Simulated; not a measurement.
# SF5Rb2KCr, r2SCAN: a self-consistent calculation at fixed positions

Program: an electronic-structure code (development build), plane waves with its own PAW datasets. The cell is a crystal's, with a point defect. It was generated, and needn't be a real material.

## Input

Lengths are in Å, energies in eV and positions fractional. Keys for the starting density, mixing and convergence are left out.

```yaml
crystal:
  lattice:
    - [-0.023366, 4.398157, 4.463361]
    - [4.408997, 0.008567, 4.431428]
    - [4.450141, 4.407367, -0.032576]
  atoms:
    - { symbol: S, position: [0.791184, 0.21755, 0.20675] }
    - { symbol: F, position: [0.22404, 0.789438, 0.198701] }
    - { symbol: F, position: [0.221042, 0.774107, 0.791756] }
    - { symbol: F, position: [0.807266, 0.204972, 0.775354] }
    - { symbol: F, position: [0.212358, 0.231976, 0.752616] }
    - { symbol: F, position: [0.779562, 0.79417, 0.207286] }
    - { symbol: Rb, position: [0.256891, 0.230109, 0.260171] }
    - { symbol: Rb, position: [0.759285, 0.732449, 0.758803] }
    - { symbol: K, position: [0.493309, 0.517463, 0.496412] }
    - { symbol: Cr, position: [0.991436, 0.992121, 0.000523], spin: 3.0 }
kpoints:
  mp_grid: { grid: [4, 4, 4], shift: [0.5, 0.5, 0.0] }
magnetization:
  spin_polarized: true
scf:
  occupations: { method: gaussian, width: 0.0335 }
hamiltonian:
  pseudopotentials: { kind: paw }
  xc: r2scan
basis:
  ecutwfc: 500
```

## Result

- Free energy: -16446.1693 eV per cell, -1644.6169 eV per atom (its zero depends on the PAW datasets)
- Energy extrapolated to zero smearing: -16446.1691 eV per cell
- Valence electrons: 82
- k-points at the start of the run: 32
- Spin: collinear
- Total spin moment of the cell: about 2.0 μB

Electrons near each atom are the smooth valence density's integral over a sphere (radii in Å: S 1.32, F 0.96, Rb 1.40, K 1.40, Cr 1.40). The spheres may overlap, only waves up to 11 Å⁻¹ are summed, and the values aren't ionic charges. The spin moments are the program's own, from other spheres that don't overlap.

| Atom | Electrons | Spin moment, μB |
|---|---|---|
| S 1 | 5.77 | -0.11 |
| F 2 | 6.76 | 0.01 |
| F 3 | 6.76 | 0.01 |
| F 4 | 6.78 | 0.02 |
| F 5 | 6.72 | 0.00 |
| F 6 | 6.77 | 0.03 |
| Rb 7 | 7.47 | 0.00 |
| Rb 8 | 7.47 | 0.00 |
| K 9 | 7.97 | 0.00 |
| Cr 10 | 14.98 | 1.73 |

Long-wave Fourier components of the smooth valence density, as its integral over the cell times exp(-iG·r), in electrons:

| h k l | d, Å | Re | Im |
|---|---|---|---|
| 0 0 1 | 5.152 | 12.5 | 2.14 |
| 1 0 0 | 5.137 | 13.2 | -1.91 |
| 1 1 1 | 5.102 | 13.4 | 3.43 |
| 0 1 0 | 5.089 | 12.6 | 3.06 |
| 1 1 0 | 4.463 | 17.2 | -0.52 |
| 0 1 1 | 4.441 | 21.4 | 1.63 |
| 1 0 1 | 4.399 | 17.9 | 3.96 |
| 1 0 -1 | 3.171 | 16.6 | -1.11 |
| 0 1 -1 | 3.133 | 11.5 | 4.64 |
| 2 1 1 | 3.133 | 12.0 | 0.65 |
| 1 1 2 | 3.131 | 16.9 | 2.91 |
| 1 2 1 | 3.126 | 16.5 | 2.84 |
| 1 -1 0 | 3.119 | 16.8 | 1.27 |
| 1 1 -1 | 2.698 | 3.48 | -1.02 |

This state isn't known to be the ground state.
